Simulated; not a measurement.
# Pt4Sb8, PBE with spin-orbit coupling: a self-consistent calculation at fixed positions

Program: an electronic-structure code (development build), plane waves with its own PAW datasets. The cell is a known structure type with other elements put in, at an estimated volume. It was generated, and needn't be a real material.

## Input

Lengths are in Å, energies in eV and positions fractional. Keys for the starting density, mixing and convergence are left out.

```yaml
crystal:
  lattice:
    - [6.384142, 0.0, 0.0]
    - [0.0, 6.384142, 0.0]
    - [0.0, 0.0, 6.384142]
  atoms:
    - { symbol: Pt, position: [0.0, 0.0, 0.0] }
    - { symbol: Pt, position: [0.5, 0.0, 0.5] }
    - { symbol: Pt, position: [0.5, 0.5, 0.0] }
    - { symbol: Pt, position: [0.0, 0.5, 0.5] }
    - { symbol: Sb, position: [0.38, 0.38, 0.38] }
    - { symbol: Sb, position: [0.12, 0.62, 0.88] }
    - { symbol: Sb, position: [0.88, 0.12, 0.62] }
    - { symbol: Sb, position: [0.62, 0.88, 0.12] }
    - { symbol: Sb, position: [0.62, 0.62, 0.62] }
    - { symbol: Sb, position: [0.88, 0.38, 0.12] }
    - { symbol: Sb, position: [0.12, 0.88, 0.38] }
    - { symbol: Sb, position: [0.38, 0.12, 0.88] }
kpoints:
  mp_grid: { grid: [3, 3, 3], shift: [0.5, 0.5, 0.5] }
magnetization:
  noncollinear: true
  spin_orbit: true
scf:
  occupations: { method: cold, width: 0.0276 }
hamiltonian:
  pseudopotentials: { kind: paw_fr }
  xc: pbe
basis:
  ecutwfc: 420
```

## Result

- Free energy: -102130.4288 eV per cell, -8510.8691 eV per atom (its zero depends on the PAW datasets)
- Energy extrapolated to zero smearing: -102130.4288 eV per cell
- Valence electrons: 192
- k-points at the start of the run: 4
- Spin: spinor wavefunctions, with every site's spin moment under 0.01 μB

Electrons near each atom are the smooth valence density's integral over a sphere (radii in Å: Pt 1.40, Sb 1.40). The spheres may overlap, only waves up to 11 Å⁻¹ are summed, and the values aren't ionic charges.

| Atom | Electrons |
|---|---|
| Pt 1 | 17.21 |
| Pt 2 | 17.21 |
| Pt 3 | 17.21 |
| Pt 4 | 17.21 |
| Sb 5 | 13.28 |
| Sb 6 | 13.28 |
| Sb 7 | 13.28 |
| Sb 8 | 13.28 |
| Sb 9 | 13.28 |
| Sb 10 | 13.28 |
| Sb 11 | 13.28 |
| Sb 12 | 13.28 |

Long-wave Fourier components of the smooth valence density, as its integral over the cell times exp(-iG·r), in electrons:

| h k l | d, Å | Re | Im |
|---|---|---|---|
| 1 1 1 | 3.686 | 19.1 | 0.00 |
| 1 1 -1 | 3.686 | 19.1 | 0.00 |
| 1 -1 1 | 3.686 | 19.1 | 0.00 |
| 1 -1 -1 | 3.686 | 19.1 | 0.00 |
| 0 0 2 | 3.192 | 50.7 | 0.00 |
| 0 2 0 | 3.192 | 50.7 | 0.00 |
| 2 0 0 | 3.192 | 50.7 | 0.00 |
| 0 2 1 | 2.855 | 46.3 | 0.00 |
| 0 2 -1 | 2.855 | -46.3 | 0.00 |
| 1 0 2 | 2.855 | 46.3 | 0.00 |
| 1 0 -2 | 2.855 | -46.3 | 0.00 |
| 2 1 0 | 2.855 | 46.3 | 0.00 |
| 2 -1 0 | 2.855 | -46.3 | 0.00 |
| 1 1 2 | 2.606 | -31.1 | 0.00 |

This state isn't known to be the ground state.
